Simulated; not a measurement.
# Li2Cu4O8, PBE +U: a self-consistent calculation at fixed positions

Program: an electronic-structure code (development build), plane waves with its own PAW datasets. The cell is a known structure type with other elements put in, then strained and with its atoms displaced. It was generated, and needn't be a real material.

## Input

Lengths are in Å, energies in eV and positions fractional. Keys for the starting density, mixing and convergence are left out.

```yaml
crystal:
  lattice:
    - [0.074195, 4.189521, 4.108053]
    - [4.157667, 0.033668, 4.14858]
    - [4.157714, 4.230095, 0.033621]
  atoms:
    - { symbol: Li, position: [0.142846, 0.110585, 0.11668], spin: 0.0 }
    - { symbol: Li, position: [0.847772, 0.908487, 0.863475], spin: 0.0 }
    - { symbol: Cu, position: [0.478531, 0.496836, 0.519931], spin: 1.0 }
    - { symbol: Cu, position: [0.009307, 0.483772, 0.49708], spin: 1.0 }
    - { symbol: Cu, position: [0.496456, 0.499201, 0.985444], spin: -1.0 }
    - { symbol: Cu, position: [0.486944, 0.01134, 0.495444], spin: -1.0 }
    - { symbol: O, position: [0.270062, 0.243332, 0.25499], spin: 0.0 }
    - { symbol: O, position: [0.300503, 0.745714, 0.736833], spin: 0.0 }
    - { symbol: O, position: [0.279986, 0.262663, 0.70648], spin: 0.0 }
    - { symbol: O, position: [0.751229, 0.300851, 0.720619], spin: 0.0 }
    - { symbol: O, position: [0.73682, 0.265195, 0.257844], spin: 0.0 }
    - { symbol: O, position: [0.74481, 0.753965, 0.720887], spin: 0.0 }
    - { symbol: O, position: [0.252516, 0.723647, 0.273678], spin: 0.0 }
    - { symbol: O, position: [0.70569, 0.735452, 0.298658], spin: 0.0 }
kpoints:
  mp_grid: { grid: [4, 4, 4], shift: [0.5, 0.0, 0.5] }
magnetization:
  spin_polarized: true
scf:
  occupations: { method: cold, width: 0.0111 }
hamiltonian:
  pseudopotentials: { kind: paw }
  xc: pbe
  hubbard: { projectors: atomic, sites: [{ species: Cu, l: d, u_eff: 1.44 }] }
basis:
  ecutwfc: 420
```

## Result

- Free energy: -31436.6980 eV per cell, -2245.4784 eV per atom (its zero depends on the PAW datasets)
- Energy extrapolated to zero smearing: -31436.6980 eV per cell
- Valence electrons: 130
- k-points at the start of the run: 32
- Spin: collinear
- Total spin moment of the cell: about -5.9 μB

Electrons near each atom are the smooth valence density's integral over a sphere (radii in Å: Li 1.40, Cu 1.40, O 0.95). The spheres may overlap, only waves up to 11 Å⁻¹ are summed, and the values aren't ionic charges. The spin moments are the program's own, from other spheres that don't overlap.

| Atom | Electrons | Spin moment, μB |
|---|---|---|
| Li 1 | 3.82 | -0.01 |
| Li 2 | 3.37 | -0.01 |
| Cu 3 | 19.69 | -0.56 |
| Cu 4 | 19.35 | -0.65 |
| Cu 5 | 19.21 | -0.72 |
| Cu 6 | 19.54 | -0.56 |
| O 7 | 5.58 | -0.33 |
| O 8 | 5.62 | -0.37 |
| O 9 | 5.65 | -0.27 |
| O 10 | 5.65 | -0.34 |
| O 11 | 5.50 | -0.44 |
| O 12 | 5.51 | -0.46 |
| O 13 | 5.55 | -0.39 |
| O 14 | 5.54 | -0.40 |

Long-wave Fourier components of the smooth valence density, as its integral over the cell times exp(-iG·r), in electrons:

| h k l | d, Å | Re | Im |
|---|---|---|---|
| 1 1 1 | 4.836 | 32.8 | 2.91 |
| 0 1 0 | 4.785 | -33.4 | -3.33 |
| 0 0 1 | 4.783 | -36.7 | 2.90 |
| 1 0 0 | 4.722 | -35.7 | -4.69 |
| 1 0 1 | 4.192 | -0.56 | -0.41 |
| 0 1 1 | 4.120 | 0.34 | -2.02 |
| 1 1 0 | 4.111 | -0.10 | -0.51 |
| 1 1 2 | 2.965 | -4.58 | 1.79 |
| 0 1 -1 | 2.938 | 4.77 | 5.03 |
| 1 2 1 | 2.937 | -3.85 | -3.44 |
| 2 1 1 | 2.933 | -4.14 | -3.70 |
| 1 -1 0 | 2.913 | 4.21 | 2.29 |
| 1 0 -1 | 2.884 | 4.59 | 5.68 |
| 2 1 2 | 2.535 | -28.3 | -2.74 |

This state isn't known to be the ground state.
